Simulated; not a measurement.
# Cu4H4, PBE: a self-consistent calculation at fixed positions

Program: an electronic-structure code (development build), plane waves with its own PAW datasets. The cell is strained, with displaced atoms. It was generated, and needn't be a real material.

## Input

Lengths are in Å, energies in eV and positions fractional. Keys for the starting density, mixing and convergence are left out.

```yaml
crystal:
  lattice:
    - [4.246039, 2.463145, -0.005442]
    - [-1.43603, 2.498971, 0.011681]
    - [1.39135, 2.494687, 4.531859]
  atoms:
    - { symbol: Cu, position: [0.164976, 0.502269, 0.002035] }
    - { symbol: Cu, position: [0.659457, 0.005865, 0.000221] }
    - { symbol: Cu, position: [0.081461, 0.74644, 0.498998] }
    - { symbol: Cu, position: [0.580647, 0.281694, 0.496153] }
    - { symbol: H, position: [0.470832, 0.807509, 0.388842] }
    - { symbol: H, position: [0.972753, 0.309905, 0.387474] }
    - { symbol: H, position: [0.402758, 0.075998, 0.876933] }
    - { symbol: H, position: [0.891721, 0.574178, 0.882098] }
kpoints:
  mp_grid: { grid: [4, 7, 4], shift: [0.5, 0.5, 0.5] }
magnetization:
  spin_polarized: false
scf:
  occupations: { method: fermi_dirac }
  lower_state_search: "off"
hamiltonian:
  pseudopotentials: { kind: paw }
  xc: pbe
basis:
  ecutwfc: 420
```

## Result

- Free energy: -26563.0548 eV per cell, -3320.3818 eV per atom (its zero depends on the PAW datasets)
- Energy extrapolated to zero smearing: -26563.0543 eV per cell
- Valence electrons: 80
- k-points at the start of the run: 56
- Spin: not polarised

Electrons near each atom are the smooth valence density's integral over a sphere (radii in Å: Cu 1.40, H 0.66). The spheres may overlap, only waves up to 11 Å⁻¹ are summed, and the values aren't ionic charges.

| Atom | Electrons |
|---|---|
| Cu 1 | 18.65 |
| Cu 2 | 18.70 |
| Cu 3 | 18.70 |
| Cu 4 | 18.72 |
| H 5 | 0.74 |
| H 6 | 0.73 |
| H 7 | 0.74 |
| H 8 | 0.73 |

Long-wave Fourier components of the smooth valence density, as the integral over the cell of the density times exp(-iG·r), in electrons:

| h k l | d, Å | Re | Im |
|---|---|---|---|
| 0 0 1 | 4.529 | -0.05 | -0.68 |
| 1 0 0 | 4.320 | -0.56 | -0.34 |
| 1 0 1 | 4.312 | -0.51 | -0.05 |
| 0 1 1 | 2.753 | 2.85 | -0.35 |
| 0 1 0 | 2.740 | -3.11 | -0.04 |
| 1 0 -1 | 2.574 | -0.34 | -0.24 |
| 1 0 2 | 2.569 | -0.93 | -0.89 |
| 1 1 1 | 2.490 | -28.8 | 1.06 |
| 1 -1 0 | 2.481 | -26.1 | -1.87 |
| 2 0 1 | 2.454 | -27.0 | -1.18 |
| 0 0 2 | 2.264 | 50.0 | 2.43 |
| 1 1 2 | 2.187 | 2.14 | 40.3 |
| 1 -1 -1 | 2.183 | -4.27 | 40.8 |
| 1 1 0 | 2.176 | 0.23 | 39.7 |

This state isn't known to be the ground state.
